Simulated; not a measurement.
# Sr2Sn2, PBE with spin-orbit coupling: a self-consistent calculation at fixed positions

Program: an electronic-structure code (development build), plane waves with its own PAW datasets. The cell is a known structure type with other elements put in, at an estimated volume. It was generated, and needn't be a real material.

## Input

Lengths are in Å, energies in eV and positions fractional. Keys for the starting density, mixing and convergence are left out.

```yaml
crystal:
  lattice:
    - [5.12388, 0.0, 0.0]
    - [2.56194, -6.078238, 0.0]
    - [0.0, 0.0, -4.209775]
  atoms:
    - { symbol: Sr, position: [0.14, 0.72, 0.75] }
    - { symbol: Sr, position: [0.86, 0.28, 0.25] }
    - { symbol: Sn, position: [0.438, 0.124, 0.75] }
    - { symbol: Sn, position: [0.562, 0.876, 0.25] }
kpoints:
  mp_grid: { grid: [4, 3, 4], shift: [0.0, 0.5, 0.5] }
magnetization:
  noncollinear: true
  spin_orbit: true
scf:
  occupations: { method: cold, width: 0.2642 }
hamiltonian:
  pseudopotentials: { kind: paw_fr }
  xc: pbe
basis:
  ecutwfc: 420
```

## Result

- Free energy: -19144.2981 eV per cell, -4786.0745 eV per atom (its zero depends on the PAW datasets)
- Energy extrapolated to zero smearing: -19144.2956 eV per cell
- Valence electrons: 48
- k-points at the start of the run: 14
- Spin: spinor wavefunctions, with every site's spin moment under 0.01 μB

Electrons near each atom are the smooth valence density's integral over a sphere (radii in Å: Sr 1.40, Sn 1.40). The spheres may overlap, only waves up to 11 Å⁻¹ are summed, and the values aren't ionic charges.

| Atom | Electrons |
|---|---|
| Sr 1 | 8.03 |
| Sr 2 | 8.03 |
| Sn 3 | 12.52 |
| Sn 4 | 12.52 |

Long-wave Fourier components of the smooth valence density, as its integral over the cell times exp(-iG·r), in electrons:

| h k l | d, Å | Re | Im |
|---|---|---|---|
| 0 1 0 | 6.078 | 14.2 | 0.00 |
| 1 0 0 | 4.722 | -11.5 | 0.00 |
| 1 1 0 | 4.722 | -11.5 | 0.00 |
| 0 1 1 | 3.461 | 2.56 | 0.00 |
| 0 1 -1 | 3.461 | -2.56 | 0.00 |
| 1 2 0 | 3.178 | -15.3 | 0.00 |
| 1 -1 0 | 3.178 | -15.3 | 0.00 |
| 1 0 1 | 3.142 | 14.0 | 0.00 |
| 1 0 -1 | 3.142 | -14.0 | 0.00 |
| 1 1 1 | 3.142 | -14.0 | 0.00 |
| 1 1 -1 | 3.142 | 14.0 | 0.00 |
| 0 2 0 | 3.039 | -8.75 | 0.00 |
| 2 1 0 | 2.562 | 21.3 | 0.00 |
| 1 2 1 | 2.537 | -16.2 | 0.00 |

This state isn't known to be the ground state.
